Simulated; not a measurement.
# Y4H8, PBE: a self-consistent calculation at fixed positions

Program: an electronic-structure code (development build), plane waves with its own PAW datasets. The cell is a known structure type with other elements put in, at an estimated volume. It was generated, and needn't be a real material. It carries a charge of -1 e.

## Input

Lengths are in Å, energies in eV and positions fractional. Keys for the starting density, mixing and convergence are left out.

```yaml
crystal:
  lattice:
    - [6.025147, 0.0, 0.0]
    - [0.0, 3.635719, 0.0]
    - [0.0, 0.0, 6.897187]
  atoms:
    - { symbol: "Y", position: [0.26043, 0.25, 0.39014] }
    - { symbol: "Y", position: [0.23957, 0.75, 0.89014] }
    - { symbol: "Y", position: [0.76043, 0.25, 0.10986] }
    - { symbol: "Y", position: [0.73957, 0.75, 0.60986] }
    - { symbol: H, position: [0.138, 0.25, 0.072] }
    - { symbol: H, position: [0.362, 0.75, 0.572] }
    - { symbol: H, position: [0.638, 0.25, 0.428] }
    - { symbol: H, position: [0.862, 0.75, 0.928] }
    - { symbol: H, position: [0.029, 0.25, 0.672] }
    - { symbol: H, position: [0.471, 0.75, 0.172] }
    - { symbol: H, position: [0.529, 0.25, 0.828] }
    - { symbol: H, position: [0.971, 0.75, 0.328] }
kpoints:
  mp_grid: { grid: [3, 5, 3], shift: [0.5, 0.0, 0.5] }
magnetization:
  spin_polarized: false
scf:
  occupations: { method: fermi_dirac }
  lower_state_search: "off"
hamiltonian:
  pseudopotentials: { kind: paw }
  xc: pbe
total_charge: -1
basis:
  ecutwfc: 420
```

## Result

- Free energy: -15518.0716 eV per cell, -1293.1726 eV per atom (its zero depends on the PAW datasets)
- Energy extrapolated to zero smearing: -15517.9421 eV per cell
- Valence electrons: 53
- k-points at the start of the run: 12
- Spin: not polarised

Electrons near each atom are the smooth valence density's integral over a sphere (radii in Å: Y 1.40, H 0.66). The spheres may overlap, only waves up to 11 Å⁻¹ are summed, and the values aren't ionic charges.

| Atom | Electrons |
|---|---|
| Y 1 | 8.94 |
| Y 2 | 8.94 |
| Y 3 | 8.94 |
| Y 4 | 8.94 |
| H 5 | 0.68 |
| H 6 | 0.68 |
| H 7 | 0.68 |
| H 8 | 0.68 |
| H 9 | 0.61 |
| H 10 | 0.61 |
| H 11 | 0.61 |
| H 12 | 0.61 |

Long-wave Fourier components of the smooth valence density, as the integral over the cell of the density times exp(-iG·r), in electrons:

| h k l | d, Å | Re | Im |
|---|---|---|---|
| 1 0 1 | 4.538 | 1.91 | 0.00 |
| 1 0 -1 | 4.538 | 1.91 | 0.00 |
| 0 0 2 | 3.449 | 5.02 | 0.00 |
| 0 1 1 | 3.216 | -13.2 | 0.00 |
| 0 1 -1 | 3.216 | 13.2 | 0.00 |
| 2 0 0 | 3.013 | -18.5 | 0.00 |
| 1 0 2 | 2.993 | 18.3 | 0.00 |
| 1 0 -2 | 2.993 | -18.3 | 0.00 |
| 1 1 1 | 2.837 | 13.4 | 0.00 |
| 1 1 -1 | 2.837 | 13.4 | 0.00 |
| 1 -1 1 | 2.837 | -13.4 | 0.00 |
| 1 -1 -1 | 2.837 | -13.4 | 0.00 |
| 2 0 1 | 2.761 | 1.29 | 0.00 |
| 2 0 -1 | 2.761 | -1.29 | 0.00 |

This state isn't known to be the ground state.
